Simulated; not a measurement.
# Sc4Te3, revPBE: a self-consistent calculation at fixed positions

Program: an electronic-structure code (development build), plane waves with its own PAW datasets. The cell is a crystal's, with a point defect. It was generated, and needn't be a real material.

## Input

Lengths are in Å, energies in eV and positions fractional. Keys for the starting density, mixing and convergence are left out.

```yaml
crystal:
  lattice:
    - [6.335651, 3.785351, -0.065839]
    - [-1.990197, 3.574584, -0.04209]
    - [-0.019402, -0.090612, 6.915695]
  atoms:
    - { symbol: Sc, position: [0.979127, 0.999211, 0.990614] }
    - { symbol: Sc, position: [0.503737, 0.505525, 0.000245] }
    - { symbol: Sc, position: [0.003091, 0.973993, 0.49411] }
    - { symbol: Sc, position: [0.503675, 0.497043, 0.497704] }
    - { symbol: Te, position: [0.196944, 0.520853, 0.256161] }
    - { symbol: Te, position: [0.336173, 0.020502, 0.74345] }
    - { symbol: Te, position: [0.856528, 0.48307, 0.763164] }
kpoints:
  mp_grid: { grid: [3, 5, 3], shift: [0.5, 0.5, 0.5] }
magnetization:
  spin_polarized: false
scf:
  occupations: { method: fermi_dirac }
  lower_state_search: "off"
hamiltonian:
  pseudopotentials: { kind: paw }
  xc: revpbe
basis:
  ecutwfc: 420
```

## Result

- Free energy: -29519.3711 eV per cell, -4217.0530 eV per atom (its zero depends on the PAW datasets)
- Energy extrapolated to zero smearing: -29519.2496 eV per cell
- Valence electrons: 92
- k-points at the start of the run: 23
- Spin: not polarised

Electrons near each atom are the smooth valence density's integral over a sphere (radii in Å: Sc 1.40, Te 1.40). The spheres may overlap, only waves up to 11 Å⁻¹ are summed, and the values aren't ionic charges.

| Atom | Electrons |
|---|---|
| Sc 1 | 9.51 |
| Sc 2 | 9.39 |
| Sc 3 | 9.45 |
| Sc 4 | 9.42 |
| Te 5 | 14.25 |
| Te 6 | 14.24 |
| Te 7 | 14.31 |

Long-wave Fourier components of the smooth valence density, as its integral over the cell times exp(-iG·r), in electrons:

| h k l | d, Å | Re | Im |
|---|---|---|---|
| 1 0 0 | 7.376 | 6.14 | -13.1 |
| 0 0 1 | 6.914 | 0.04 | 14.2 |
| 1 0 -1 | 5.089 | 12.0 | 5.67 |
| 1 0 1 | 5.001 | -10.5 | 0.57 |
| 0 1 0 | 4.089 | -11.6 | 0.24 |
| 2 0 0 | 3.688 | 12.7 | 14.6 |
| 1 1 0 | 3.623 | 14.1 | -5.38 |
| 0 1 -1 | 3.550 | -4.77 | -11.7 |
| 1 -1 0 | 3.531 | 11.7 | -8.40 |
| 0 1 1 | 3.489 | 3.13 | 9.86 |
| 0 0 2 | 3.457 | -3.85 | 3.27 |
| 2 0 -1 | 3.278 | 25.2 | 1.62 |
| 1 1 -1 | 3.244 | -26.3 | 8.23 |
| 2 0 1 | 3.231 | -24.8 | 3.76 |

This state isn't known to be the ground state.
